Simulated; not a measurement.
# TiCaF6, PBE: a self-consistent calculation at fixed positions

Program: an electronic-structure code (development build), plane waves with its own PAW datasets. The cell is a known structure type with other elements put in, at an estimated volume. It was generated, and needn't be a real material.

## Input

Lengths are in Å, energies in eV and positions fractional. Keys for the starting density, mixing and convergence are left out.

```yaml
crystal:
  lattice:
    - [2.71876822, 4.70904298, 0.0]
    - [-2.71876822, 4.70904298, 0.0]
    - [0.0, -3.13936199, 4.80744039]
  atoms:
    - { symbol: Ti, position: [0.0, 0.0, 0.0] }
    - { symbol: Ca, position: [0.5, 0.5, 0.5] }
    - { symbol: F, position: [0.22, 0.63, 0.775] }
    - { symbol: F, position: [0.925, 0.22, 0.775] }
    - { symbol: F, position: [0.63, 0.925, 0.775] }
    - { symbol: F, position: [0.78, 0.37, 0.225] }
    - { symbol: F, position: [0.075, 0.78, 0.225] }
    - { symbol: F, position: [0.37, 0.075, 0.225] }
kpoints:
  mp_grid: { grid: [4, 4, 4], shift: [0.0, 0.0, 0.0] }
magnetization:
  spin_polarized: false
scf:
  occupations: { method: gaussian, width: 0.0645 }
  lower_state_search: "off"
hamiltonian:
  pseudopotentials: { kind: paw }
  xc: pbe
basis:
  ecutwfc: 420
```

## Result

- Free energy: -9178.9421 eV per cell, -1147.3678 eV per atom (its zero depends on the PAW datasets)
- Energy extrapolated to zero smearing: -9178.9421 eV per cell
- Valence electrons: 64
- k-points at the start of the run: 14
- Spin: not polarised

Electrons near each atom are the smooth valence density's integral over a sphere (radii in Å: Ti 1.40, Ca 1.40, F 0.96). The spheres may overlap, only waves up to 11 Å⁻¹ are summed, and the values aren't ionic charges.

| Atom | Electrons |
|---|---|
| Ti 1 | 11.72 |
| Ca 2 | 8.41 |
| F 3 | 6.70 |
| F 4 | 6.70 |
| F 5 | 6.70 |
| F 6 | 6.70 |
| F 7 | 6.70 |
| F 8 | 6.70 |

Long-wave Fourier components of the smooth valence density, as its integral over the cell times exp(-iG·r), in electrons:

| h k l | d, Å | Re | Im |
|---|---|---|---|
| 0 0 1 | 4.807 | 7.82 | 0.00 |
| 0 1 0 | 4.476 | 6.72 | 0.00 |
| 1 0 0 | 4.476 | 6.72 | 0.00 |
| 1 1 -1 | 4.476 | 6.72 | 0.00 |
| 0 1 -1 | 3.943 | 18.2 | 0.00 |
| 1 0 -1 | 3.943 | 18.2 | 0.00 |
| 1 1 0 | 3.943 | 18.2 | 0.00 |
| 0 1 1 | 2.863 | 10.7 | 0.00 |
| 1 0 1 | 2.863 | 10.7 | 0.00 |
| 1 1 -2 | 2.863 | 10.7 | 0.00 |
| 1 2 -1 | 2.719 | -2.81 | 0.00 |
| 2 1 -1 | 2.719 | -2.81 | 0.00 |
| 1 -1 0 | 2.719 | -2.81 | 0.00 |
| 0 1 -2 | 2.460 | -1.76 | 0.00 |

This state isn't known to be the ground state.
